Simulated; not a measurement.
# HoSn3, PBE: a self-consistent calculation at fixed positions

Program: an electronic-structure code (development build), plane waves with its own PAW datasets. The cell is strained, with displaced atoms. It was generated, and needn't be a real material.

## Input

Lengths are in Å, energies in eV and positions fractional. Keys for the starting density, mixing and convergence are left out.

```yaml
crystal:
  lattice:
    - [4.642586, -0.048468, 0.054944]
    - [-0.048468, 4.507025, 0.043013]
    - [0.054944, 0.043013, 4.685409]
  atoms:
    - { symbol: Ho, position: [0.053673, 0.97761, 0.019918] }
    - { symbol: Sn, position: [0.020571, 0.509864, 0.501409] }
    - { symbol: Sn, position: [0.526821, 0.019692, 0.550626] }
    - { symbol: Sn, position: [0.464271, 0.533247, 0.016957] }
kpoints:
  mp_grid: { grid: [4, 4, 4], shift: [0.0, 0.0, 0.0] }
magnetization:
  spin_polarized: false
scf:
  occupations: { method: fermi_dirac }
  lower_state_search: "off"
hamiltonian:
  pseudopotentials: { kind: paw }
  xc: pbe
basis:
  ecutwfc: 420
```

## Result

- Free energy: -29391.0169 eV per cell, -7347.7542 eV per atom (its zero depends on the PAW datasets)
- Energy extrapolated to zero smearing: -29390.7108 eV per cell
- Valence electrons: 63
- k-points at the start of the run: 36
- Spin: not polarised

Electrons near each atom are the smooth valence density's integral over a sphere (radii in Å: Ho 1.40, Sn 1.40). The spheres may overlap, only waves up to 11 Å⁻¹ are summed, and the values aren't ionic charges.

| Atom | Electrons |
|---|---|
| Ho 1 | 19.09 |
| Sn 2 | 12.28 |
| Sn 3 | 12.26 |
| Sn 4 | 12.33 |

Long-wave Fourier components of the smooth valence density, as its integral over the cell times exp(-iG·r), in electrons:

| h k l | d, Å | Re | Im |
|---|---|---|---|
| 0 0 1 | 4.684 | 6.57 | 0.21 |
| 1 0 0 | 4.641 | 5.57 | -7.66 |
| 0 1 0 | 4.506 | 6.16 | 3.95 |
| 1 0 1 | 3.337 | 3.21 | -10.5 |
| 0 1 1 | 3.279 | 6.85 | 6.11 |
| 1 -1 0 | 3.268 | 3.14 | -2.02 |
| 1 0 -1 | 3.258 | 5.66 | -3.56 |
| 0 1 -1 | 3.217 | 5.22 | 2.51 |
| 1 1 0 | 3.199 | 5.78 | 1.47 |
| 1 -1 1 | 2.684 | 31.4 | -7.92 |
| 1 1 1 | 2.679 | 32.3 | -10.3 |
| 1 -1 -1 | 2.676 | 32.3 | 0.96 |
| 1 1 -1 | 2.605 | 33.3 | -1.11 |
| 0 0 2 | 2.342 | 28.4 | -7.96 |

This state isn't known to be the ground state.
